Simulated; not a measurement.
# W4Se8Si, PBEsol: a self-consistent calculation at fixed positions

Program: an electronic-structure code (development build), plane waves with its own PAW datasets. The cell is a known structure type with other elements put in, at an estimated volume. It was generated, and needn't be a real material.

## Input

Lengths are in Å, energies in eV and positions fractional. Keys for the starting density, mixing and convergence are left out.

```yaml
crystal:
  lattice:
    - [0.0, 5.077538, 5.077538]
    - [5.077538, 0.0, 5.077538]
    - [5.077538, 5.077538, 0.0]
  atoms:
    - { symbol: W, position: [0.39926, 0.39926, 0.39926] }
    - { symbol: W, position: [0.80222, 0.39926, 0.39926] }
    - { symbol: W, position: [0.39926, 0.39926, 0.80222] }
    - { symbol: W, position: [0.39926, 0.80222, 0.39926] }
    - { symbol: Se, position: [0.63631, 0.63631, 0.63631] }
    - { symbol: Se, position: [0.09107, 0.63631, 0.63631] }
    - { symbol: Se, position: [0.63631, 0.63631, 0.09107] }
    - { symbol: Se, position: [0.63631, 0.09107, 0.63631] }
    - { symbol: Se, position: [0.13649, 0.13649, 0.13649] }
    - { symbol: Se, position: [0.59053, 0.13649, 0.13649] }
    - { symbol: Se, position: [0.13649, 0.13649, 0.59053] }
    - { symbol: Se, position: [0.13649, 0.59053, 0.13649] }
    - { symbol: Si, position: [0.0, 0.0, 0.0] }
kpoints:
  mp_grid: { grid: [3, 3, 3], shift: [0.0, 0.0, 0.0] }
magnetization:
  spin_polarized: false
scf:
  occupations: { method: fermi_dirac }
  lower_state_search: "off"
hamiltonian:
  pseudopotentials: { kind: paw }
  xc: pbesol
basis:
  ecutwfc: 420
```

## Result

- Free energy: -85046.5106 eV per cell, -6542.0393 eV per atom (its zero depends on the PAW datasets)
- Energy extrapolated to zero smearing: -85046.4276 eV per cell
- Valence electrons: 188
- k-points at the start of the run: 4
- Spin: not polarised

Electrons near each atom are the smooth valence density's integral over a sphere (radii in Å: W 1.40, Se 1.40, Si 1.40). The spheres may overlap, only waves up to 11 Å⁻¹ are summed, and the values aren't ionic charges.

| Atom | Electrons |
|---|---|
| W 1 | 12.67 |
| W 2 | 12.67 |
| W 3 | 12.67 |
| W 4 | 12.67 |
| Se 5 | 15.33 |
| Se 6 | 15.33 |
| Se 7 | 15.33 |
| Se 8 | 15.33 |
| Se 9 | 15.14 |
| Se 10 | 15.14 |
| Se 11 | 15.14 |
| Se 12 | 15.14 |
| Si 13 | 3.36 |

Long-wave Fourier components of the smooth valence density, as its integral over the cell times exp(-iG·r), in electrons:

| h k l | d, Å | Re | Im |
|---|---|---|---|
| 1 1 1 | 5.863 | -21.8 | 9.60 |
| 0 0 1 | 5.863 | -21.8 | -9.60 |
| 0 1 0 | 5.863 | -21.8 | -9.60 |
| 1 0 0 | 5.863 | -21.8 | -9.60 |
| 1 2 1 | 3.590 | 6.63 | 0.00 |
| 2 1 1 | 3.590 | 6.63 | 0.00 |
| 0 1 -1 | 3.590 | 6.63 | 0.00 |
| 1 0 -1 | 3.590 | 6.63 | 0.00 |
| 1 1 2 | 3.590 | 6.63 | 0.00 |
| 1 -1 0 | 3.590 | 6.63 | 0.00 |
| 0 1 2 | 3.062 | 7.30 | -9.90 |
| 0 2 1 | 3.062 | 7.30 | -9.90 |
| 1 0 2 | 3.062 | 7.30 | -9.90 |
| 1 1 -1 | 3.062 | 7.30 | 9.90 |

This state isn't known to be the ground state.
